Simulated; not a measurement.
# Rh2B2Zn, PBE: a self-consistent calculation at fixed positions

Program: an electronic-structure code (development build), plane waves with its own PAW datasets. The cell is a known structure type with other elements put in, then strained and with its atoms displaced. It was generated, and needn't be a real material.

## Input

Lengths are in Å, energies in eV and positions fractional. Keys for the starting density, mixing and convergence are left out.

```yaml
crystal:
  lattice:
    - [0.000158, 3.006851, -0.029527]
    - [2.963242, 0.000158, -0.017722]
    - [1.519442, 1.566387, -6.165961]
  atoms:
    - { symbol: Rh, position: [0.368351, 0.381054, 0.240981] }
    - { symbol: Rh, position: [0.633644, 0.596787, 0.750198] }
    - { symbol: B, position: [0.737488, 0.267318, 0.501436] }
    - { symbol: B, position: [0.233435, 0.755618, 0.504994] }
    - { symbol: Zn, position: [0.998272, 0.021208, 0.001024] }
kpoints:
  mp_grid: { grid: [6, 6, 3], shift: [0.5, 0.0, 0.5] }
magnetization:
  spin_polarized: false
scf:
  occupations: { method: fermi_dirac }
  lower_state_search: "off"
hamiltonian:
  pseudopotentials: { kind: paw }
  xc: pbe
basis:
  ecutwfc: 420
```

## Result

- Free energy: -16438.0200 eV per cell, -3287.6040 eV per atom (its zero depends on the PAW datasets)
- Energy extrapolated to zero smearing: -16438.0051 eV per cell
- Valence electrons: 52
- k-points at the start of the run: 54
- Spin: not polarised

Electrons near each atom are the smooth valence density's integral over a sphere (radii in Å: Rh 1.40, B 1.15, Zn 1.40). The spheres may overlap, only waves up to 11 Å⁻¹ are summed, and the values aren't ionic charges.

| Atom | Electrons |
|---|---|
| Rh 1 | 16.67 |
| Rh 2 | 16.77 |
| B 3 | 3.09 |
| B 4 | 3.09 |
| Zn 5 | 11.74 |

Long-wave Fourier components of the smooth valence density, as its integral over the cell times exp(-iG·r), in electrons:

| h k l | d, Å | Re | Im |
|---|---|---|---|
| 0 0 1 | 6.141 | 6.76 | 0.05 |
| 0 0 2 | 3.071 | -10.5 | -1.45 |
| 1 0 1 | 2.934 | -7.56 | -0.31 |
| 1 0 0 | 2.907 | -5.61 | 0.19 |
| 0 1 1 | 2.888 | -5.09 | -2.48 |
| 0 1 0 | 2.873 | -7.92 | -2.22 |
| 1 0 2 | 2.447 | 18.4 | 0.52 |
| 0 1 2 | 2.414 | 19.9 | 0.54 |
| 1 0 -1 | 2.400 | 19.6 | -0.31 |
| 0 1 -1 | 2.387 | 17.6 | -0.49 |
| 1 -1 0 | 2.110 | 19.6 | -0.34 |
| 1 1 1 | 2.110 | 19.8 | 0.47 |
| 0 0 3 | 2.047 | 4.61 | -0.14 |
| 1 1 2 | 2.010 | 7.22 | -0.90 |

This state isn't known to be the ground state.
